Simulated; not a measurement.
# Tl4Sn4, a composed functional: a self-consistent calculation at fixed positions

Program: an electronic-structure code (development build), plane waves with its own PAW datasets. The cell is strained, with displaced atoms. It was generated, and needn't be a real material.

## Input

Lengths are in Å, energies in eV and positions fractional. Keys for the starting density, mixing and convergence are left out.

```yaml
crystal:
  lattice:
    - [5.0887, 0.059955, -0.041475]
    - [0.059955, 4.884962, 0.033148]
    - [-0.070992, 0.056737, 8.796932]
  atoms:
    - { symbol: Tl, position: [0.516304, 0.50482, 0.001101] }
    - { symbol: Tl, position: [0.497495, 0.517971, 0.502473] }
    - { symbol: Sn, position: [0.037524, 0.512589, 0.246212] }
    - { symbol: Sn, position: [0.984119, 0.51842, 0.744713] }
    - { symbol: Sn, position: [0.495448, 4.9e-05, 0.251877] }
    - { symbol: Sn, position: [0.510538, 0.023889, 0.760575] }
    - { symbol: Tl, position: [0.028238, 0.981896, 0.022588] }
    - { symbol: Tl, position: [0.006902, 0.037681, 0.489478] }
kpoints:
  mp_grid: { grid: [4, 4, 2], shift: [0.5, 0.0, 0.0] }
magnetization:
  spin_polarized: false
scf:
  occupations: { method: fermi_dirac, width: 0.0332 }
  lower_state_search: "off"
hamiltonian:
  pseudopotentials: { kind: paw }
  xc: { exchange: r2scan, correlation: pbe }
basis:
  ecutwfc: 500
```

## Result

- Free energy: -69978.2163 eV per cell, -8747.2770 eV per atom (its zero depends on the PAW datasets)
- Energy extrapolated to zero smearing: -69978.2072 eV per cell
- Valence electrons: 108
- k-points at the start of the run: 16
- Spin: not polarised

Electrons near each atom are the smooth valence density's integral over a sphere (radii in Å: Tl 1.40, Sn 1.40). The spheres may overlap, only waves up to 11 Å⁻¹ are summed, and the values aren't ionic charges.

| Atom | Electrons |
|---|---|
| Tl 1 | 11.28 |
| Tl 2 | 11.27 |
| Sn 3 | 12.14 |
| Sn 4 | 12.07 |
| Sn 5 | 12.13 |
| Sn 6 | 12.08 |
| Tl 7 | 11.29 |
| Tl 8 | 11.27 |

Long-wave Fourier components of the smooth valence density, as its integral over the cell times exp(-iG·r), in electrons:

| h k l | d, Å | Re | Im |
|---|---|---|---|
| 0 0 1 | 8.796 | 0.49 | -2.40 |
| 1 0 0 | 5.087 | -0.45 | -2.43 |
| 0 1 0 | 4.884 | -0.28 | 0.71 |
| 1 0 -1 | 4.435 | 3.93 | 1.58 |
| 0 0 2 | 4.398 | -4.68 | -1.37 |
| 1 0 1 | 4.372 | -5.57 | -1.90 |
| 0 1 1 | 4.294 | 1.88 | 0.25 |
| 0 1 -1 | 4.245 | -0.44 | 4.36 |
| 1 1 0 | 3.566 | -4.31 | 0.12 |
| 1 -1 0 | 3.481 | -4.76 | -1.86 |
| 1 0 -2 | 3.354 | 0.20 | 3.03 |
| 1 1 -1 | 3.307 | -0.43 | 3.23 |
| 1 1 1 | 3.303 | 0.07 | -0.14 |
| 1 0 2 | 3.300 | -0.67 | -3.20 |

This state isn't known to be the ground state.
